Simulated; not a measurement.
# ZnNiCu2, PBEsol +U with spin-orbit coupling: a self-consistent calculation at fixed positions

Program: an electronic-structure code (development build), plane waves with its own PAW datasets. The cell is strained, with displaced atoms. It was generated, and needn't be a real material.

## Input

Lengths are in Å, energies in eV and positions fractional. Keys for the starting density, mixing and convergence are left out.

```yaml
crystal:
  lattice:
    - [3.698967, 0.013344, 0.085831]
    - [0.013344, 3.580777, -0.003606]
    - [0.085831, -0.003606, 3.571579]
  atoms:
    - { symbol: Zn, position: [0.467306, 0.52793, 0.063823] }
    - { symbol: Ni, position: [0.9661, 0.045289, 0.016754], spin: 2, spin_axis: [0.02402, -0.00101, 0.99971] }
    - { symbol: Cu, position: [0.007871, 0.519664, 0.475763], spin: 1, spin_axis: [0.02402, -0.00101, 0.99971] }
    - { symbol: Cu, position: [0.428082, 0.971546, 0.523004], spin: 1, spin_axis: [0.02402, -0.00101, 0.99971] }
kpoints:
  mp_grid: { grid: [5, 5, 5], shift: [0.0, 0.5, 0.5] }
magnetization:
  noncollinear: true
  spin_orbit: true
scf:
  occupations: { method: methfessel_paxton, width: 0.0129 }
hamiltonian:
  pseudopotentials: { kind: paw_fr }
  xc: pbesol
  hubbard:
    projectors: all-electron-ortho-atomic
    sites: [{ species: Ni, l: d, u_eff: 5.65 }]
basis:
  ecutwfc: 420
```

## Result

- Free energy: -22262.0225 eV per cell, -5565.5056 eV per atom (its zero depends on the PAW datasets)
- Energy extrapolated to zero smearing: -22262.0225 eV per cell
- Valence electrons: 68
- k-points at the start of the run: 125
- Spin: spinor wavefunctions, with every site's spin moment under 0.01 μB

Electrons near each atom are the smooth valence density's integral over a sphere (radii in Å: Zn 1.40, Ni 1.38, Cu 1.40). The spheres may overlap, only waves up to 11 Å⁻¹ are summed, and the values aren't ionic charges.

| Atom | Electrons |
|---|---|
| Zn 1 | 11.78 |
| Ni 2 | 17.90 |
| Cu 3 | 18.94 |
| Cu 4 | 18.91 |

Eigenvalues of the Hubbard occupation matrices (spin and orbital together):

- Ni 2 3d: 0.91 0.91 0.91 0.91 0.92 0.92 0.94 0.94 0.94 0.94

Long-wave Fourier components of the smooth valence density, as the integral over the cell of the density times exp(-iG·r), in electrons:

| h k l | d, Å | Re | Im |
|---|---|---|---|
| 1 0 0 | 3.696 | 7.07 | -6.45 |
| 0 1 0 | 3.581 | 5.00 | 2.18 |
| 0 0 1 | 3.569 | -7.73 | -5.30 |
| 1 0 1 | 2.630 | 4.51 | 5.63 |
| 1 1 0 | 2.581 | -3.83 | -6.30 |
| 1 -1 0 | 2.562 | -8.15 | 4.27 |
| 0 1 -1 | 2.530 | 5.08 | -11.8 |
| 0 1 1 | 2.525 | 5.19 | -0.69 |
| 1 0 -1 | 2.509 | 3.60 | 9.70 |
| 1 1 1 | 2.123 | 39.4 | 0.93 |
| 1 -1 1 | 2.116 | 40.1 | 8.24 |
| 1 1 -1 | 2.061 | 35.9 | 7.48 |
| 1 -1 -1 | 2.048 | 35.5 | 14.4 |
| 2 0 0 | 1.848 | 31.5 | 13.7 |

This state isn't known to be the ground state.
